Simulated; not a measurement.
# Sr2F8Cu2, r2SCAN: a self-consistent calculation at fixed positions

Program: an electronic-structure code (development build), plane waves with its own PAW datasets. The cell is a slab in vacuum. It was generated, and needn't be a real material.

## Input

Lengths are in Å, energies in eV and positions fractional. Keys for the starting density, mixing and convergence are left out.

```yaml
crystal:
  lattice:
    - [5.646949, 0.0, 0.0]
    - [2.878483, 6.125025, 0.0]
    - [0.0, 0.0, 12.016806]
  atoms:
    - { symbol: Sr, position: [0.088782, 0.886864, 0.369397] }
    - { symbol: Sr, position: [0.640548, 0.655592, 0.160641] }
    - { symbol: F, position: [0.219623, 0.957774, 0.173755] }
    - { symbol: F, position: [0.230017, 0.157625, 0.366815] }
    - { symbol: F, position: [0.88925, 0.798133, 0.049705] }
    - { symbol: F, position: [0.671135, 0.016364, 0.242067] }
    - { symbol: F, position: [0.460166, 0.392498, 0.142002] }
    - { symbol: F, position: [0.48526, 0.654392, 0.360645] }
    - { symbol: F, position: [0.045638, 0.533544, 0.280071] }
    - { symbol: F, position: [0.981811, 0.338806, 0.069344] }
    - { symbol: Cu, position: [0.963662, 0.093363, 0.034525] }
    - { symbol: Cu, position: [0.320168, 0.290791, 0.253073] }
kpoints:
  mp_grid: { grid: [4, 3, 1], shift: [0.0, 0.5, 0.0] }
magnetization:
  spin_polarized: false
scf:
  occupations: { method: fermi_dirac }
  lower_state_search: "off"
hamiltonian:
  pseudopotentials: { kind: paw }
  xc: r2scan
basis:
  ecutwfc: 500
```

## Result

- Free energy: -26858.1893 eV per cell, -2238.1824 eV per atom (its zero depends on the PAW datasets)
- Energy extrapolated to zero smearing: -26858.0719 eV per cell
- Valence electrons: 114
- k-points at the start of the run: 7
- Spin: not polarised

Electrons near each atom are the smooth valence density's integral over a sphere (radii in Å: Sr 1.40, F 0.96, Cu 1.40). The spheres may overlap, only waves up to 11 Å⁻¹ are summed, and the values aren't ionic charges.

| Atom | Electrons |
|---|---|
| Sr 1 | 8.12 |
| Sr 2 | 8.04 |
| F 3 | 6.72 |
| F 4 | 6.75 |
| F 5 | 6.67 |
| F 6 | 6.68 |
| F 7 | 6.72 |
| F 8 | 6.75 |
| F 9 | 6.77 |
| F 10 | 6.75 |
| Cu 11 | 18.45 |
| Cu 12 | 19.40 |

Long-wave Fourier components of the smooth valence density, as the integral over the cell of the density times exp(-iG·r), in electrons:

| h k l | d, Å | Re | Im |
|---|---|---|---|
| 0 0 1 | 12.017 | 27.0 | -78.3 |
| 0 1 0 | 6.125 | 11.2 | -15.9 |
| 0 0 2 | 6.008 | -15.8 | -11.9 |
| 0 1 1 | 5.457 | -3.05 | -10.0 |
| 0 1 -1 | 5.457 | 19.1 | -9.55 |
| 1 1 0 | 5.146 | 0.18 | -1.55 |
| 1 0 0 | 5.111 | 14.6 | -16.0 |
| 1 1 1 | 4.730 | 15.0 | 7.75 |
| 1 1 -1 | 4.730 | 5.42 | -14.0 |
| 1 0 1 | 4.703 | 0.51 | 19.2 |
| 1 0 -1 | 4.703 | 38.4 | 11.3 |
| 0 1 2 | 4.289 | 7.94 | 5.56 |
| 0 1 -2 | 4.289 | 20.2 | 4.68 |
| 0 0 3 | 4.006 | 18.9 | -6.91 |

This state isn't known to be the ground state.
